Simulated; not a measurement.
# As2F8Cu2, PBE: a self-consistent calculation at fixed positions

Program: an electronic-structure code (development build), plane waves with its own PAW datasets. The cell is a known structure type with other elements put in, then strained and with its atoms displaced. It was generated, and needn't be a real material.

## Input

Lengths are in Å, energies in eV and positions fractional. Keys for the starting density, mixing and convergence are left out.

```yaml
crystal:
  lattice:
    - [0.081751, 5.404833, 0.048958]
    - [5.39591, 0.081751, -0.092564]
    - [2.826359, 2.696997, -5.23492]
  atoms:
    - { symbol: As, position: [0.252168, 0.243682, 0.496433] }
    - { symbol: As, position: [0.747009, 0.751434, 0.498131] }
    - { symbol: F, position: [0.782574, 0.288452, 0.761562] }
    - { symbol: F, position: [0.287828, 0.469402, 0.749809] }
    - { symbol: F, position: [0.446719, 0.959455, 0.753428] }
    - { symbol: F, position: [0.961709, 0.779015, 0.761057] }
    - { symbol: F, position: [0.707868, 0.537845, 0.253484] }
    - { symbol: F, position: [0.220351, 0.707742, 0.24938] }
    - { symbol: F, position: [0.049135, 0.215597, 0.246478] }
    - { symbol: F, position: [0.552208, 0.043042, 0.233253] }
    - { symbol: Cu, position: [0.507079, 0.011874, 0.991186] }
    - { symbol: Cu, position: [0.984721, 0.494253, 0.002978] }
kpoints:
  mp_grid: { grid: [4, 4, 4], shift: [0.5, 0.0, 0.0] }
magnetization:
  spin_polarized: false
scf:
  occupations: { method: fermi_dirac }
  lower_state_search: "off"
hamiltonian:
  pseudopotentials: { kind: paw }
  xc: pbe
basis:
  ecutwfc: 420
```

## Result

- Free energy: -29421.9119 eV per cell, -2451.8260 eV per atom (its zero depends on the PAW datasets)
- Energy extrapolated to zero smearing: -29421.8422 eV per cell
- Valence electrons: 124
- k-points at the start of the run: 32
- Spin: not polarised

Electrons near each atom are the smooth valence density's integral over a sphere (radii in Å: As 1.40, F 0.96, Cu 1.40). The spheres may overlap, only waves up to 11 Å⁻¹ are summed, and the values aren't ionic charges.

| Atom | Electrons |
|---|---|
| As 1 | 13.30 |
| As 2 | 13.28 |
| F 3 | 6.74 |
| F 4 | 6.68 |
| F 5 | 6.68 |
| F 6 | 6.77 |
| F 7 | 6.69 |
| F 8 | 6.68 |
| F 9 | 6.71 |
| F 10 | 6.71 |
| Cu 11 | 20.06 |
| Cu 12 | 20.31 |

Long-wave Fourier components of the smooth valence density, as its integral over the cell times exp(-iG·r), in electrons:

| h k l | d, Å | Re | Im |
|---|---|---|---|
| 0 0 1 | 5.210 | 10.7 | 0.21 |
| 0 1 1 | 4.857 | -0.53 | -1.02 |
| 1 0 0 | 4.833 | -0.95 | 1.80 |
| 1 0 1 | 4.760 | 0.70 | 2.01 |
| 0 1 0 | 4.723 | -0.28 | -1.63 |
| 1 1 1 | 3.876 | -21.6 | 0.78 |
| 1 -1 0 | 3.759 | -22.3 | -1.65 |
| 1 1 2 | 3.127 | -49.4 | -0.87 |
| 1 -1 -1 | 3.103 | -51.5 | 0.55 |
| 1 1 0 | 3.093 | -48.7 | -0.43 |
| 1 -1 1 | 2.996 | -48.1 | -2.90 |
| 0 1 2 | 2.967 | 0.90 | -0.80 |
| 1 0 -1 | 2.947 | -0.14 | 3.20 |
| 1 0 2 | 2.897 | -0.59 | 1.85 |

This state isn't known to be the ground state.
